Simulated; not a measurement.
# Li2CuO2, B3LYP: a self-consistent calculation at fixed positions

Program: an electronic-structure code (development build), plane waves with its own PAW datasets. The cell matches entry 1006073 of the Crystallography Open Database, at 1.044 times its volume per atom.

## Input

Lengths are in Å, energies in eV and positions fractional. Keys for the starting density, mixing and convergence are left out.

```yaml
crystal:
  lattice:
    - [-1.85735495, 1.45217326, 4.76451171]
    - [1.85735495, -1.45217326, 4.76451171]
    - [1.85735495, 1.45217326, -4.76451171]
  atoms:
    - { symbol: Li, position: [0.2869, 0.7869, 0.5] }
    - { symbol: Li, position: [0.7131, 0.2131, 0.5] }
    - { symbol: Cu, position: [0.0, 0.5, 0.5], spin: 1.0 }
    - { symbol: O, position: [0.3578, 0.3578, 0.0] }
    - { symbol: O, position: [0.6422, 0.6422, 0.0] }
kpoints:
  mp_grid: { grid: [6, 5, 8], shift: [0, 0, 0] }
magnetization:
  spin_polarized: true
scf:
  occupations: { method: fermi_dirac }
hamiltonian:
  pseudopotentials: { kind: paw }
  xc: b3lyp
basis:
  ecutwfc: 420
```

## Result

- Free energy: -8184.6336 eV per cell, -1636.9267 eV per atom (its zero depends on the PAW datasets)
- Energy extrapolated to zero smearing: -8184.6336 eV per cell
- Valence electrons: 37
- k-points at the start of the run: 122
- Spin: collinear
- Total spin moment of the cell: about 1.0 μB

Electrons near each atom are the smooth valence density's integral over a sphere (radii in Å: Li 1.40, Cu 1.40, O 0.95). The spheres may overlap, only waves up to 11 Å⁻¹ are summed, and the values aren't ionic charges. The spin moments are the program's own, from other spheres that don't overlap.

| Atom | Electrons | Spin moment, μB |
|---|---|---|
| Li 1 | 3.67 | 0.00 |
| Li 2 | 3.67 | 0.00 |
| Cu 3 | 18.86 | 0.68 |
| O 4 | 5.73 | 0.17 |
| O 5 | 5.73 | 0.17 |

Long-wave Fourier components of the smooth valence density, as its integral over the cell times exp(-iG·r), in electrons:

| h k l | d, Å | Re | Im |
|---|---|---|---|
| 1 1 -1 | 4.764 | 10.1 | 0.00 |
| 0 1 0 | 3.461 | -20.6 | 0.00 |
| 1 0 -1 | 3.461 | -20.6 | 0.00 |
| 0 1 -1 | 2.778 | 7.66 | 0.00 |
| 1 0 0 | 2.778 | 7.66 | 0.00 |
| 1 2 -1 | 2.414 | -8.20 | 0.00 |
| 2 1 -2 | 2.414 | -8.20 | 0.00 |
| 2 2 -2 | 2.382 | 8.06 | 0.00 |
| 0 0 1 | 2.288 | -8.62 | 0.00 |
| 1 -1 0 | 2.288 | -8.62 | 0.00 |
| 1 2 -2 | 2.143 | 20.1 | 0.00 |
| 2 1 -1 | 2.143 | 20.1 | 0.00 |
| 0 2 -1 | 2.062 | -10.3 | 0.00 |
| 1 1 0 | 2.062 | -10.3 | 0.00 |

This state isn't known to be the ground state.
